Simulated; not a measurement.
# Ga6La2Pd4, a composed functional: a self-consistent calculation at fixed positions

Program: an electronic-structure code (development build), plane waves with its own PAW datasets. The cell is a slab in vacuum. It was generated, and needn't be a real material.

## Input

Lengths are in Å, energies in eV and positions fractional. Keys for the starting density, mixing and convergence are left out.

```yaml
crystal:
  lattice:
    - [6.935439, 0.0, 0.0]
    - [0.454136, -6.818676, 0.0]
    - [0.0, 0.0, 20.51312403]
  atoms:
    - { symbol: Ga, position: [0.453823, 0.923455, 0.42378487] }
    - { symbol: Ga, position: [0.086712, 0.575583, 0.53361044] }
    - { symbol: Ga, position: [0.232799, 0.223487, 0.47840488] }
    - { symbol: Ga, position: [0.913382, 0.896679, 0.58563113] }
    - { symbol: Ga, position: [0.932081, 0.399811, 0.41959954] }
    - { symbol: Ga, position: [0.596059, 0.051438, 0.53056896] }
    - { symbol: La, position: [0.93366, 0.88227, 0.41936243] }
    - { symbol: La, position: [0.565842, 0.588978, 0.53898048] }
    - { symbol: Pd, position: [0.258047, 0.548401, 0.42063766] }
    - { symbol: Pd, position: [0.925898, 0.244479, 0.52794481] }
    - { symbol: Pd, position: [0.583723, 0.266203, 0.41436887] }
    - { symbol: Pd, position: [0.247098, 0.939933, 0.52675049] }
kpoints:
  mp_grid: { grid: [3, 3, 1], shift: [0.0, 0.0, 0.0] }
magnetization:
  spin_polarized: false
scf:
  occupations: { method: gaussian, width: 0.0198 }
  lower_state_search: "off"
hamiltonian:
  pseudopotentials: { kind: paw }
  xc: { exchange: slater, correlation: vwn5 }
efield:
  axis: 3
  dipole_correction: true
basis:
  ecutwfc: 420
```

## Result

- Free energy: -61777.3870 eV per cell, -5148.1156 eV per atom (its zero depends on the PAW datasets)
- Energy extrapolated to zero smearing: -61777.3839 eV per cell
- Valence electrons: 172
- k-points at the start of the run: 5
- Spin: not polarised

Electrons near each atom are the smooth valence density's integral over a sphere (radii in Å: Ga 1.40, La 1.40, Pd 1.40). The spheres may overlap, only waves up to 11 Å⁻¹ are summed, and the values aren't ionic charges.

| Atom | Electrons |
|---|---|
| Ga 1 | 12.03 |
| Ga 2 | 12.04 |
| Ga 3 | 12.60 |
| Ga 4 | 11.93 |
| Ga 5 | 12.07 |
| Ga 6 | 12.06 |
| La 7 | 8.15 |
| La 8 | 8.14 |
| Pd 9 | 17.31 |
| Pd 10 | 17.42 |
| Pd 11 | 17.18 |
| Pd 12 | 17.57 |

Long-wave Fourier components of the smooth valence density, as its integral over the cell times exp(-iG·r), in electrons:

| h k l | d, Å | Re | Im |
|---|---|---|---|
| 0 0 1 | 20.513 | -157 | -16.3 |
| 0 0 2 | 10.257 | 119 | 25.2 |
| 1 0 0 | 6.920 | 11.2 | -13.9 |
| 0 0 3 | 6.838 | -68.6 | -22.6 |
| 0 1 0 | 6.819 | 10.6 | -15.9 |
| 1 0 1 | 6.557 | -16.0 | 24.5 |
| 1 0 -1 | 6.557 | -5.49 | 4.22 |
| 0 1 1 | 6.471 | -19.6 | 26.1 |
| 0 1 -1 | 6.471 | -1.63 | 4.78 |
| 1 0 2 | 5.737 | 18.7 | -32.9 |
| 1 0 -2 | 5.737 | 0.20 | 1.98 |
| 0 1 2 | 5.678 | 25.8 | -32.6 |
| 0 1 -2 | 5.678 | -4.56 | 3.97 |
| 0 0 4 | 5.128 | 20.5 | 8.93 |

This state isn't known to be the ground state.
